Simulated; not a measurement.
# Al2Cr4O8, a composed functional: a self-consistent calculation at fixed positions

Program: an electronic-structure code (development build), plane waves with its own PAW datasets. The cell is a known structure type with other elements put in, at an estimated volume. It was generated, and needn't be a real material.

## Input

Lengths are in Å, energies in eV and positions fractional. Keys for the starting density, mixing and convergence are left out.

```yaml
crystal:
  lattice:
    - [0.0, 4.05084467, 4.05084467]
    - [4.05084467, 0.0, 4.05084467]
    - [4.05084467, 4.05084467, 0.0]
  atoms:
    - { symbol: Al, position: [0.0, 0.0, 0.0] }
    - { symbol: Al, position: [0.25, 0.25, 0.25] }
    - { symbol: Cr, position: [0.625, 0.625, 0.625] }
    - { symbol: Cr, position: [0.125, 0.625, 0.625] }
    - { symbol: Cr, position: [0.625, 0.625, 0.125] }
    - { symbol: Cr, position: [0.625, 0.125, 0.625] }
    - { symbol: O, position: [0.376, 0.376, 0.376] }
    - { symbol: O, position: [0.378, 0.874, 0.874] }
    - { symbol: O, position: [0.376, 0.376, 0.872] }
    - { symbol: O, position: [0.874, 0.378, 0.874] }
    - { symbol: O, position: [0.872, 0.376, 0.376] }
    - { symbol: O, position: [0.874, 0.874, 0.874] }
    - { symbol: O, position: [0.376, 0.872, 0.376] }
    - { symbol: O, position: [0.874, 0.874, 0.378] }
kpoints:
  mp_grid: { grid: [4, 4, 4], shift: [0.0, 0.0, 0.0] }
magnetization:
  spin_polarized: false
scf:
  occupations: { method: fermi_dirac }
  lower_state_search: "off"
hamiltonian:
  pseudopotentials: { kind: paw }
  xc: { exchange: r2scan, correlation: pbe }
basis:
  ecutwfc: 500
```

## Result

- Free energy: -19168.2605 eV per cell, -1369.1615 eV per atom (its zero depends on the PAW datasets)
- Energy extrapolated to zero smearing: -19168.0944 eV per cell
- Valence electrons: 110
- k-points at the start of the run: 8
- Spin: not polarised

Electrons near each atom are the smooth valence density's integral over a sphere (radii in Å: Al 1.40, Cr 1.40, O 0.95). The spheres may overlap, only waves up to 11 Å⁻¹ are summed, and the values aren't ionic charges.

| Atom | Electrons |
|---|---|
| Al 1 | 4.31 |
| Al 2 | 4.31 |
| Cr 3 | 14.05 |
| Cr 4 | 14.05 |
| Cr 5 | 14.05 |
| Cr 6 | 14.05 |
| O 7 | 5.89 |
| O 8 | 5.89 |
| O 9 | 5.89 |
| O 10 | 5.89 |
| O 11 | 5.89 |
| O 12 | 5.89 |
| O 13 | 5.89 |
| O 14 | 5.89 |

Long-wave Fourier components of the smooth valence density, as its integral over the cell times exp(-iG·r), in electrons:

| h k l | d, Å | Re | Im |
|---|---|---|---|
| 0 0 1 | 4.678 | -15.2 | 15.2 |
| 0 1 0 | 4.678 | -15.2 | 15.2 |
| 1 0 0 | 4.678 | -15.2 | 15.2 |
| 1 1 1 | 4.678 | -15.2 | -15.2 |
| 0 1 -1 | 2.864 | 0.68 | 0.00 |
| 1 0 -1 | 2.864 | 0.68 | 0.00 |
| 1 1 2 | 2.864 | 0.68 | 0.00 |
| 1 2 1 | 2.864 | 0.68 | 0.00 |
| 1 -1 0 | 2.864 | 0.68 | 0.00 |
| 2 1 1 | 2.864 | 0.68 | 0.00 |
| 0 1 2 | 2.443 | 11.5 | 11.5 |
| 0 2 1 | 2.443 | 11.5 | 11.5 |
| 1 0 2 | 2.443 | 11.5 | 11.5 |
| 1 1 -1 | 2.443 | 11.5 | -11.5 |

This state isn't known to be the ground state.
